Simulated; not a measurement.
# Ga2H2Sr, revPBE: a self-consistent calculation at fixed positions

Program: an electronic-structure code (development build), plane waves with its own PAW datasets. The cell is strained, with displaced atoms. It was generated, and needn't be a real material.

## Input

Lengths are in Å, energies in eV and positions fractional. Keys for the starting density, mixing and convergence are left out.

```yaml
crystal:
  lattice:
    - [2.228702, 3.760733, -0.012367]
    - [-2.257189, 3.77718, -0.030335]
    - [0.019219, -0.02637, 4.761469]
  atoms:
    - { symbol: Ga, position: [0.342827, 0.331088, 0.469621] }
    - { symbol: Ga, position: [0.699066, 0.675475, 0.505324] }
    - { symbol: H, position: [0.410404, 0.314642, 0.102741] }
    - { symbol: H, position: [0.66438, 0.680455, 0.882192] }
    - { symbol: Sr, position: [0.976457, 0.030858, 0.039257] }
kpoints:
  mp_grid: { grid: [5, 5, 4], shift: [0.0, 0.0, 0.5] }
magnetization:
  spin_polarized: false
scf:
  occupations: { method: fermi_dirac, width: 0.0267 }
  lower_state_search: "off"
hamiltonian:
  pseudopotentials: { kind: paw }
  xc: revpbe
basis:
  ecutwfc: 420
```

## Result

- Free energy: -11156.4889 eV per cell, -2231.2978 eV per atom (its zero depends on the PAW datasets)
- Energy extrapolated to zero smearing: -11156.4888 eV per cell
- Valence electrons: 38
- k-points at the start of the run: 50
- Spin: not polarised

Electrons near each atom are the smooth valence density's integral over a sphere (radii in Å: Ga 1.40, H 0.66, Sr 1.40). The spheres may overlap, only waves up to 11 Å⁻¹ are summed, and the values aren't ionic charges.

| Atom | Electrons |
|---|---|
| Ga 1 | 12.21 |
| Ga 2 | 12.19 |
| H 3 | 0.68 |
| H 4 | 0.65 |
| Sr 5 | 8.05 |

Long-wave Fourier components of the smooth valence density, as its integral over the cell times exp(-iG·r), in electrons:

| h k l | d, Å | Re | Im |
|---|---|---|---|
| 0 0 1 | 4.761 | -13.8 | -3.39 |
| 0 1 0 | 3.867 | -4.49 | -0.97 |
| 1 0 0 | 3.842 | -4.18 | 2.35 |
| 1 1 0 | 3.769 | -6.62 | 1.69 |
| 0 1 -1 | 3.021 | 15.3 | -0.79 |
| 1 0 1 | 2.992 | 9.18 | -0.50 |
| 1 0 -1 | 2.988 | 13.6 | -0.23 |
| 0 1 1 | 2.983 | 9.50 | -1.66 |
| 1 1 -1 | 2.971 | 12.0 | -0.80 |
| 1 1 1 | 2.939 | 16.8 | -2.25 |
| 0 0 2 | 2.381 | 18.4 | 0.89 |
| 1 -1 0 | 2.243 | 18.7 | -0.94 |
| 1 2 0 | 2.199 | 18.2 | -3.41 |
| 2 1 0 | 2.185 | 17.6 | -4.22 |

This state isn't known to be the ground state.
